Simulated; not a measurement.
# Cs4P2As4, PBE: a self-consistent calculation at fixed positions

Program: an electronic-structure code (development build), plane waves with its own PAW datasets. The cell is a known structure type with other elements put in, then strained and with its atoms displaced. It was generated, and needn't be a real material.

## Input

Lengths are in Å, energies in eV and positions fractional. Keys for the starting density, mixing and convergence are left out.

```yaml
crystal:
  lattice:
    - [0.031942, 0.065414, 6.635958]
    - [6.991872, -3.642896, 3.31527]
    - [6.992924, 3.70543, -3.247936]
  atoms:
    - { symbol: Cs, position: [0.353248, 0.000718, 0.689653] }
    - { symbol: Cs, position: [0.653357, 0.975843, 0.342829] }
    - { symbol: Cs, position: [0.126679, 0.729582, 0.959519] }
    - { symbol: Cs, position: [0.825317, 0.340427, 0.967413] }
    - { symbol: P, position: [0.262517, 0.461503, 0.529753] }
    - { symbol: P, position: [0.72242, 0.511097, 0.486689] }
    - { symbol: As, position: [0.275589, 0.824403, 0.36149] }
    - { symbol: As, position: [0.678921, 0.238337, 0.600235] }
    - { symbol: As, position: [0.134242, 0.437395, 0.760974] }
    - { symbol: As, position: [0.851953, 0.617387, 0.237113] }
kpoints:
  mp_grid: { grid: [4, 3, 3], shift: [0.0, 0.0, 0.0] }
magnetization:
  spin_polarized: false
scf:
  occupations: { method: gaussian, width: 0.2991 }
  lower_state_search: "off"
hamiltonian:
  pseudopotentials: { kind: paw }
  xc: pbe
basis:
  ecutwfc: 420
```

## Result

- Free energy: -43620.4685 eV per cell, -4362.0469 eV per atom (its zero depends on the PAW datasets)
- Energy extrapolated to zero smearing: -43620.3528 eV per cell
- Valence electrons: 106
- k-points at the start of the run: 19
- Spin: not polarised

Electrons near each atom are the smooth valence density's integral over a sphere (radii in Å: Cs 1.40, P 1.39, As 1.40). The spheres may overlap, only waves up to 11 Å⁻¹ are summed, and the values aren't ionic charges.

| Atom | Electrons |
|---|---|
| Cs 1 | 6.70 |
| Cs 2 | 6.72 |
| Cs 3 | 6.70 |
| Cs 4 | 6.70 |
| P 5 | 4.53 |
| P 6 | 4.38 |
| As 7 | 13.87 |
| As 8 | 14.13 |
| As 9 | 14.03 |
| As 10 | 14.03 |

Long-wave Fourier components of the smooth valence density, as its integral over the cell times exp(-iG·r), in electrons:

| h k l | d, Å | Re | Im |
|---|---|---|---|
| 0 1 1 | 6.992 | 23.2 | -2.89 |
| 0 0 1 | 6.573 | -18.8 | 1.69 |
| 0 1 0 | 6.526 | -14.3 | 3.92 |
| 1 1 0 | 6.016 | -4.10 | 1.06 |
| 1 0 -1 | 5.972 | 5.42 | -1.24 |
| 1 0 0 | 4.992 | 7.65 | 0.69 |
| 1 1 -1 | 4.896 | 3.24 | -2.22 |
| 1 1 1 | 4.088 | -18.8 | -0.12 |
| 1 -1 -1 | 4.038 | 24.6 | 7.07 |
| 1 2 0 | 4.013 | 24.8 | -9.14 |
| 1 0 -2 | 4.008 | -25.6 | 1.96 |
| 0 1 2 | 3.962 | -15.2 | -4.32 |
| 0 2 1 | 3.930 | -11.6 | 1.13 |
| 1 2 1 | 3.831 | -6.28 | 2.13 |

This state isn't known to be the ground state.
